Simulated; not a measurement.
# PdF6Zn, PBE with spin-orbit coupling: a self-consistent calculation at fixed positions

Program: an electronic-structure code (development build), plane waves with its own PAW datasets. The cell is a known structure type with other elements put in, then strained and with its atoms displaced. It was generated, and needn't be a real material.

## Input

Lengths are in Å, energies in eV and positions fractional. Keys for the starting density, mixing and convergence are left out.

```yaml
crystal:
  lattice:
    - [2.457707, 4.130739, 0.077924]
    - [-2.357646, 4.072969, 0.023497]
    - [0.016993, -2.680404, 4.395319]
  atoms:
    - { symbol: Pd, position: [0.007305, 0.958182, 0.991286] }
    - { symbol: F, position: [0.24014, 0.652152, 0.747843] }
    - { symbol: F, position: [0.860854, 0.219506, 0.749984] }
    - { symbol: F, position: [0.626676, 0.89217, 0.740394] }
    - { symbol: F, position: [0.751546, 0.361868, 0.258887] }
    - { symbol: F, position: [0.140935, 0.760601, 0.234553] }
    - { symbol: F, position: [0.360624, 0.134837, 0.246753] }
    - { symbol: Zn, position: [0.486779, 0.51429, 0.507988] }
kpoints:
  mp_grid: { grid: [5, 5, 4], shift: [0.0, 0.0, 0.0] }
magnetization:
  noncollinear: true
  spin_orbit: true
scf:
  occupations: { method: fermi_dirac }
hamiltonian:
  pseudopotentials: { kind: paw_fr }
  xc: pbe
total_charge: 1
basis:
  ecutwfc: 420
```

## Result

- Free energy: -15141.9952 eV per cell, -1892.7494 eV per atom (its zero depends on the PAW datasets)
- Energy extrapolated to zero smearing: -15141.9000 eV per cell
- Valence electrons: 71
- k-points at the start of the run: 51
- Spin: spinor wavefunctions, with every site's spin moment under 0.01 μB

Electrons near each atom are the smooth valence density's integral over a sphere (radii in Å: Pd 1.40, F 0.96, Zn 1.40). The spheres may overlap, only waves up to 11 Å⁻¹ are summed, and the values aren't ionic charges.

| Atom | Electrons |
|---|---|
| Pd 1 | 19.65 |
| F 2 | 6.88 |
| F 3 | 6.74 |
| F 4 | 6.74 |
| F 5 | 6.69 |
| F 6 | 6.95 |
| F 7 | 6.68 |
| Zn 8 | 12.60 |

Long-wave Fourier components of the smooth valence density, as its integral over the cell times exp(-iG·r), in electrons:

| h k l | d, Å | Re | Im |
|---|---|---|---|
| 0 0 1 | 4.427 | 4.20 | 1.25 |
| 1 0 0 | 4.037 | 4.03 | -1.68 |
| 0 1 0 | 3.918 | 6.36 | 3.81 |
| 1 1 -1 | 3.891 | 6.33 | 1.54 |
| 1 1 0 | 3.527 | 28.2 | 3.49 |
| 0 1 -1 | 3.505 | 26.8 | 0.84 |
| 1 0 -1 | 3.497 | 27.5 | -1.17 |
| 1 0 1 | 2.645 | 13.2 | -0.51 |
| 0 1 1 | 2.574 | 12.2 | 3.90 |
| 1 1 -2 | 2.550 | 10.2 | 0.72 |
| 1 -1 0 | 2.407 | 2.32 | -1.59 |
| 2 1 -1 | 2.401 | 5.10 | 2.13 |
| 1 2 -1 | 2.353 | 3.56 | 3.64 |
| 1 1 1 | 2.254 | -0.08 | 3.51 |

This state isn't known to be the ground state.
